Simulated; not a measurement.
# Eu2Ge2S8Li4, revPBE +U: a self-consistent calculation at fixed positions

Program: an electronic-structure code (development build), plane waves with its own PAW datasets. The cell is a slab in vacuum. It was generated, and needn't be a real material.

## Input

Lengths are in Å, energies in eV and positions fractional. Keys for the starting density, mixing and convergence are left out.

```yaml
crystal:
  lattice:
    - [6.060555, 0.0, 0.0]
    - [-2.388193, 5.589132, 0.0]
    - [0.0, 0.0, 17.22055]
  atoms:
    - { symbol: Eu, position: [0.702533, 0.308088, 0.22744] }
    - { symbol: Eu, position: [0.295233, 0.708904, 0.531953] }
    - { symbol: Ge, position: [0.358583, 0.612261, 0.088865] }
    - { symbol: Ge, position: [0.931486, 0.024372, 0.386281] }
    - { symbol: S, position: [0.353193, 0.225459, 0.084662] }
    - { symbol: S, position: [0.914092, 0.620276, 0.377775] }
    - { symbol: S, position: [0.062762, 0.635092, 0.104472] }
    - { symbol: S, position: [0.604334, 0.006151, 0.373803] }
    - { symbol: S, position: [0.544502, 0.756162, 0.19791] }
    - { symbol: S, position: [0.191284, 0.221625, 0.476862] }
    - { symbol: S, position: [0.149174, 0.210449, 0.27522] }
    - { symbol: S, position: [0.710457, 0.656895, 0.567279] }
    - { symbol: Li, position: [0.048095, 0.005416, 0.168873] }
    - { symbol: Li, position: [0.560004, 0.357358, 0.451549] }
    - { symbol: Li, position: [0.740611, 0.252219, 0.016392] }
    - { symbol: Li, position: [0.268498, 0.65228, 0.321815] }
kpoints:
  mp_grid: { grid: [3, 3, 1], shift: [0.0, 0.5, 0.0] }
magnetization:
  spin_polarized: false
scf:
  occupations: { method: fermi_dirac, width: 0.0363 }
hamiltonian:
  pseudopotentials: { kind: paw }
  xc: revpbe
  hubbard:
    projectors: all-electron-ortho-atomic
    sites: [{ species: Eu, l: f, u_eff: 6.54 }]
basis:
  ecutwfc: 420
```

## Result

- Free energy: -34199.2818 eV per cell, -2137.4551 eV per atom (its zero depends on the PAW datasets)
- Energy extrapolated to zero smearing: -34199.2432 eV per cell
- Valence electrons: 122
- k-points at the start of the run: 5
- Spin: not polarised

Electrons near each atom are the smooth valence density's integral over a sphere (radii in Å: Eu 1.40, Ge 1.40, S 1.32, Li 1.40). The spheres may overlap, only waves up to 11 Å⁻¹ are summed, and the values aren't ionic charges.

| Atom | Electrons |
|---|---|
| Eu 1 | 14.48 |
| Eu 2 | 14.53 |
| Ge 3 | 13.69 |
| Ge 4 | 13.50 |
| S 5 | 5.32 |
| S 6 | 5.32 |
| S 7 | 5.75 |
| S 8 | 5.66 |
| S 9 | 5.38 |
| S 10 | 5.42 |
| S 11 | 5.38 |
| S 12 | 5.20 |
| Li 13 | 3.02 |
| Li 14 | 3.05 |
| Li 15 | 2.29 |
| Li 16 | 2.80 |

Eigenvalues of the Hubbard occupation matrices (for one spin):

- Eu 1 4f: 0.00 0.00 0.00 0.19 1.00 1.00 1.00
- Eu 2 4f: 0.00 0.00 0.01 0.21 1.00 1.00 1.00

Long-wave Fourier components of the smooth valence density, as its integral over the cell times exp(-iG·r), in electrons:

| h k l | d, Å | Re | Im |
|---|---|---|---|
| 0 0 1 | 17.221 | -21.2 | -60.4 |
| 0 0 2 | 8.610 | 12.3 | -11.9 |
| 0 0 3 | 5.740 | -14.0 | -10.9 |
| 0 1 0 | 5.589 | -8.04 | 5.81 |
| 1 0 0 | 5.573 | -4.41 | -6.85 |
| 0 1 1 | 5.316 | -23.7 | -9.15 |
| 0 1 -1 | 5.316 | -0.38 | -6.80 |
| 1 0 1 | 5.302 | -3.42 | -4.43 |
| 1 0 -1 | 5.302 | -17.2 | -1.20 |
| 1 -1 0 | 5.065 | -4.21 | 13.9 |
| 1 -1 1 | 4.859 | -1.09 | -1.28 |
| 1 -1 -1 | 4.859 | -8.90 | -4.89 |
| 0 1 2 | 4.688 | 8.25 | 42.8 |
| 0 1 -2 | 4.688 | -18.8 | -4.72 |

This state isn't known to be the ground state.
